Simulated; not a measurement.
# Tb2S4Rb2, r2SCAN: a self-consistent calculation at fixed positions

Program: an electronic-structure code (development build), plane waves with its own PAW datasets. The cell matches entry 4030797 of the Crystallography Open Database, at 1.033 times its volume per atom.

## Input

Lengths are in Å, energies in eV and positions fractional. Keys for the starting density, mixing and convergence are left out.

```yaml
crystal:
  lattice:
    - [0.0, 2.38137936, 15.41635757]
    - [4.12468598, 0.0, 0.0]
    - [0.0, -2.38138947, 7.70817878]
  atoms:
    - { symbol: Tb, position: [0.0, 0.5, 0.5] }
    - { symbol: Tb, position: [0.5, 0.0, 0.5] }
    - { symbol: S, position: [0.2315, 0.0, 0.2315] }
    - { symbol: S, position: [0.7315, 0.5, 0.2315] }
    - { symbol: S, position: [0.2685, 0.5, 0.7685] }
    - { symbol: S, position: [0.7685, 0.0, 0.7685] }
    - { symbol: Rb, position: [0.0, 0.0, 0.0] }
    - { symbol: Rb, position: [0.5, 0.5, 0.0] }
kpoints:
  mp_grid: { grid: [3, 5, 5], shift: [0.5, 0.0, 0.0] }
magnetization:
  spin_polarized: true
scf:
  occupations: { method: fermi_dirac }
hamiltonian:
  pseudopotentials: { kind: paw }
  xc: r2scan
basis:
  ecutwfc: 500
```

## Result

- Free energy: -30110.2611 eV per cell, -3763.7826 eV per atom (its zero depends on the PAW datasets)
- Energy extrapolated to zero smearing: -30110.2587 eV per cell
- Valence electrons: 80
- k-points at the start of the run: 38 (the crystal's symmetry wasn't imposed)
- Spin: collinear
- Total spin moment of the cell: about 0.0 μB

Electrons near each atom are the smooth valence density's integral over a sphere (radii in Å: Tb 1.40, S 1.32, Rb 1.40). The spheres may overlap, only waves up to 11 Å⁻¹ are summed, and the values aren't ionic charges. The spin moments are the program's own, from other spheres that don't overlap.

| Atom | Electrons | Spin moment, μB |
|---|---|---|
| Tb 1 | 16.59 | -5.94 |
| Tb 2 | 16.59 | 5.94 |
| S 3 | 5.39 | 0.00 |
| S 4 | 5.39 | 0.00 |
| S 5 | 5.39 | 0.00 |
| S 6 | 5.39 | 0.00 |
| Rb 7 | 7.48 | 0.00 |
| Rb 8 | 7.48 | 0.00 |

Long-wave Fourier components of the smooth valence density, as its integral over the cell times exp(-iG·r), in electrons:

| h k l | d, Å | Re | Im |
|---|---|---|---|
| 2 0 1 | 7.708 | -26.3 | 0.00 |
| 4 0 2 | 3.854 | 26.0 | 0.00 |
| 1 1 0 | 3.530 | -13.9 | 0.00 |
| 1 -1 0 | 3.530 | -13.9 | 0.00 |
| 0 0 1 | 3.530 | -13.9 | 0.00 |
| 1 1 1 | 3.413 | 22.0 | 0.00 |
| 1 -1 1 | 3.413 | 22.0 | 0.00 |
| 2 0 0 | 3.413 | 22.0 | 0.00 |
| 3 1 1 | 3.039 | 41.6 | 0.00 |
| 3 -1 1 | 3.039 | 41.6 | 0.00 |
| 2 0 2 | 3.039 | 41.6 | 0.00 |
| 3 1 2 | 2.827 | -8.95 | 0.00 |
| 3 -1 2 | 2.827 | -8.95 | 0.00 |
| 4 0 1 | 2.827 | -8.95 | 0.00 |

This state isn't known to be the ground state. An open f shell has many self-consistent states, and a run often ends in a higher one.
